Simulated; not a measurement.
# Rh3Cr3P3, r2SCAN: a self-consistent calculation at fixed positions

Program: an electronic-structure code (development build), plane waves with its own PAW datasets. The cell is a known structure type with other elements put in, then strained and with its atoms displaced. It was generated, and needn't be a real material.

## Input

Lengths are in Å, energies in eV and positions fractional. Keys for the starting density, mixing and convergence are left out.

```yaml
crystal:
  lattice:
    - [6.195438, 0.002455, -0.037277]
    - [-3.095593, 5.363939, 0.040858]
    - [-0.02171, 0.014943, 3.646574]
  atoms:
    - { symbol: Rh, position: [0.253342, 0.996526, 0.013942] }
    - { symbol: Rh, position: [0.734373, 0.721432, 0.007454] }
    - { symbol: Rh, position: [0.990176, 0.237332, 0.008969] }
    - { symbol: Cr, position: [0.581671, 0.000818, 0.496228] }
    - { symbol: Cr, position: [0.412899, 0.413795, 0.512298] }
    - { symbol: Cr, position: [0.000763, 0.584909, 0.514623] }
    - { symbol: P, position: [0.9931, 0.999007, 0.491403] }
    - { symbol: P, position: [0.344183, 0.674933, 0.989057] }
    - { symbol: P, position: [0.673704, 0.332206, 0.000427] }
kpoints:
  mp_grid: { grid: [4, 4, 5], shift: [0.5, 0.5, 0.0] }
magnetization:
  spin_polarized: false
scf:
  occupations: { method: fermi_dirac }
  lower_state_search: "off"
hamiltonian:
  pseudopotentials: { kind: paw }
  xc: r2scan
basis:
  ecutwfc: 500
```

## Result

- Free energy: -31673.6971 eV per cell, -3519.2997 eV per atom (its zero depends on the PAW datasets)
- Energy extrapolated to zero smearing: -31673.5269 eV per cell
- Valence electrons: 108
- k-points at the start of the run: 40
- Spin: not polarised

Electrons near each atom are the smooth valence density's integral over a sphere (radii in Å: Rh 1.40, Cr 1.40, P 1.39). The spheres may overlap, only waves up to 11 Å⁻¹ are summed, and the values aren't ionic charges.

| Atom | Electrons |
|---|---|
| Rh 1 | 16.69 |
| Rh 2 | 16.78 |
| Rh 3 | 16.73 |
| Cr 4 | 13.36 |
| Cr 5 | 13.30 |
| Cr 6 | 13.29 |
| P 7 | 5.27 |
| P 8 | 5.10 |
| P 9 | 5.22 |

Long-wave Fourier components of the smooth valence density, as its integral over the cell times exp(-iG·r), in electrons:

| h k l | d, Å | Re | Im |
|---|---|---|---|
| 1 0 0 | 5.367 | 3.91 | 0.78 |
| 0 1 0 | 5.365 | 4.58 | 0.08 |
| 1 -1 0 | 5.363 | 5.07 | -1.07 |
| 0 0 1 | 3.646 | 7.91 | -0.80 |
| 1 1 0 | 3.099 | -15.6 | -7.07 |
| 2 -1 0 | 3.098 | -17.6 | 4.58 |
| 1 -2 0 | 3.096 | -21.0 | -2.69 |
| 1 -1 -1 | 3.036 | 13.7 | -0.30 |
| 0 1 1 | 3.027 | 12.6 | -2.44 |
| 1 0 -1 | 3.025 | 12.5 | 1.25 |
| 1 0 1 | 3.007 | 12.8 | 0.72 |
| 0 1 -1 | 3.004 | 13.1 | 2.89 |
| 1 -1 1 | 2.995 | 13.8 | -1.19 |
| 2 0 0 | 2.684 | 7.52 | 0.17 |

This state isn't known to be the ground state.
